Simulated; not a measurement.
# Tm4Ag2As2, a composed functional: a self-consistent calculation at fixed positions

Program: an electronic-structure code (development build), plane waves with its own PAW datasets. The cell is a known structure type with other elements put in, at an estimated volume. It was generated, and needn't be a real material.

## Input

Lengths are in Å, energies in eV and positions fractional. Keys for the starting density, mixing and convergence are left out.

```yaml
crystal:
  lattice:
    - [4.494281, 3.76313, 0.0]
    - [4.494281, -3.76313, 0.0]
    - [0.0, 0.0, -5.716276]
  atoms:
    - { symbol: Tm, position: [0.683, 0.963, 0.722] }
    - { symbol: Tm, position: [0.317, 0.037, 0.222] }
    - { symbol: Tm, position: [0.963, 0.683, 0.278] }
    - { symbol: Tm, position: [0.037, 0.317, 0.778] }
    - { symbol: Ag, position: [0.5052, 0.5052, 0.0] }
    - { symbol: Ag, position: [0.4948, 0.4948, 0.5] }
    - { symbol: As, position: [0.2158, 0.7842, 0.75] }
    - { symbol: As, position: [0.7842, 0.2158, 0.25] }
kpoints:
  mp_grid: { grid: [3, 3, 3], shift: [0.5, 0.5, 0.0] }
magnetization:
  spin_polarized: false
scf:
  occupations: { method: fermi_dirac }
  lower_state_search: "off"
hamiltonian:
  pseudopotentials: { kind: paw }
  xc: { exchange: { slater: 0.42, pbe: 0.58 }, correlation: pbesol }
basis:
  ecutwfc: 420
```

## Result

- Free energy: -75851.7048 eV per cell, -9481.4631 eV per atom (its zero depends on the PAW datasets)
- Energy extrapolated to zero smearing: -75850.9805 eV per cell
- Valence electrons: 160
- k-points at the start of the run: 8
- Spin: not polarised

Electrons near each atom are the smooth valence density's integral over a sphere (radii in Å: Tm 1.40, Ag 1.40, As 1.40). The spheres may overlap, only waves up to 11 Å⁻¹ are summed, and the values aren't ionic charges.

| Atom | Electrons |
|---|---|
| Tm 1 | 20.88 |
| Tm 2 | 20.88 |
| Tm 3 | 20.88 |
| Tm 4 | 20.88 |
| Ag 5 | 18.13 |
| Ag 6 | 18.13 |
| As 7 | 14.12 |
| As 8 | 14.12 |

Long-wave Fourier components of the smooth valence density, as its integral over the cell times exp(-iG·r), in electrons:

| h k l | d, Å | Re | Im |
|---|---|---|---|
| 0 1 0 | 5.771 | -5.15 | 0.00 |
| 1 0 0 | 5.771 | -5.15 | 0.00 |
| 1 1 0 | 4.494 | 9.93 | 0.00 |
| 0 1 1 | 4.061 | 1.29 | -6.33 |
| 0 1 -1 | 4.061 | -1.29 | -6.33 |
| 1 0 1 | 4.061 | -1.29 | -6.33 |
| 1 0 -1 | 4.061 | 1.29 | -6.33 |
| 1 -1 0 | 3.763 | -4.98 | 0.00 |
| 1 1 1 | 3.533 | 0.00 | -11.4 |
| 1 1 -1 | 3.533 | 0.00 | -11.4 |
| 1 -1 1 | 3.143 | -53.7 | 0.00 |
| 1 -1 -1 | 3.143 | 53.7 | 0.00 |
| 0 2 0 | 2.885 | 13.6 | 0.00 |
| 2 0 0 | 2.885 | 13.6 | 0.00 |

This state isn't known to be the ground state.
